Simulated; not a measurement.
# Ta2O6Li2, Hartree-Fock: a self-consistent calculation at fixed positions

Program: an electronic-structure code (development build), plane waves with its own PAW datasets. The cell matches entry 2311711 of the Crystallography Open Database, at 0.978 times its volume per atom.

## Input

Lengths are in Å, energies in eV and positions fractional. Keys for the starting density, mixing and convergence are left out.

```yaml
crystal:
  lattice:
    - [5.109288, 0.0, 0.0]
    - [-2.554644, 4.424774, 0.0]
    - [-2.554644, 1.474925, 4.554491]
  atoms:
    - { symbol: Ta, position: [0.0013, 0.9987, 0.0039] }
    - { symbol: Ta, position: [0.5013, 0.4987, 0.5039] }
    - { symbol: O, position: [0.1203, 0.2742, 0.2103] }
    - { symbol: O, position: [0.7258, 0.6358, 0.2103] }
    - { symbol: O, position: [0.3642, 0.8797, 0.2103] }
    - { symbol: O, position: [0.2258, 0.3797, 0.7103] }
    - { symbol: O, position: [0.8642, 0.7742, 0.7103] }
    - { symbol: O, position: [0.6203, 0.1358, 0.7103] }
    - { symbol: Li, position: [0.282, 0.718, 0.846] }
    - { symbol: Li, position: [0.782, 0.218, 0.346] }
kpoints:
  mp_grid: { grid: [3, 3, 2], shift: [0, 0, 0] }
magnetization:
  spin_polarized: false
scf:
  occupations: { method: fermi_dirac }
hamiltonian:
  pseudopotentials: { kind: paw }
  xc: hf
total_charge: 2
basis:
  ecutwfc: 420
```

## Result

The hybrid ran on the mesh above. Its free energy and density were then corrected to a 4×4×4 mesh, by adding the change that a PBE run showed between the two meshes.

- Free energy: -23399.5365 eV per cell, -2339.9536 eV per atom (its zero depends on the PAW datasets)
- Valence electrons: 66
- k-points at the start of the run: 8
- Spin: not polarised

Electrons near each atom are the smooth valence density's integral over a sphere (radii in Å: Ta 1.40, O 0.95, Li 1.40). The spheres may overlap, only waves up to 11 Å⁻¹ are summed, and the values aren't ionic charges.

| Atom | Electrons |
|---|---|
| Ta 1 | 11.60 |
| Ta 2 | 11.60 |
| O 3 | 5.73 |
| O 4 | 5.82 |
| O 5 | 5.84 |
| O 6 | 5.73 |
| O 7 | 5.82 |
| O 8 | 5.84 |
| Li 9 | 3.19 |
| Li 10 | 3.19 |

Long-wave Fourier components of the smooth valence density, as its integral over the cell times exp(-iG·r), in electrons:

| h k l | d, Å | Re | Im |
|---|---|---|---|
| 0 1 0 | 4.210 | 0.10 | 0.15 |
| 1 0 0 | 4.210 | -0.10 | 0.15 |
| 0 1 1 | 3.714 | 15.7 | 3.33 |
| 1 0 -1 | 3.714 | 15.7 | -3.33 |
| 1 -1 0 | 3.714 | 15.4 | 3.07 |
| 0 1 -1 | 2.704 | 9.53 | 3.16 |
| 1 0 1 | 2.704 | 9.53 | -3.16 |
| 1 -1 -2 | 2.704 | 9.71 | 3.23 |
| 1 1 0 | 2.555 | 2.52 | 0.00 |
| 2 -1 -1 | 2.555 | 2.46 | 0.04 |
| 1 -2 -1 | 2.555 | 2.46 | 0.04 |
| 0 1 2 | 2.325 | -0.04 | 0.01 |
| 1 0 -2 | 2.325 | 0.04 | 0.01 |
| 0 0 2 | 2.277 | -11.4 | -7.73 |

This state isn't known to be the ground state.
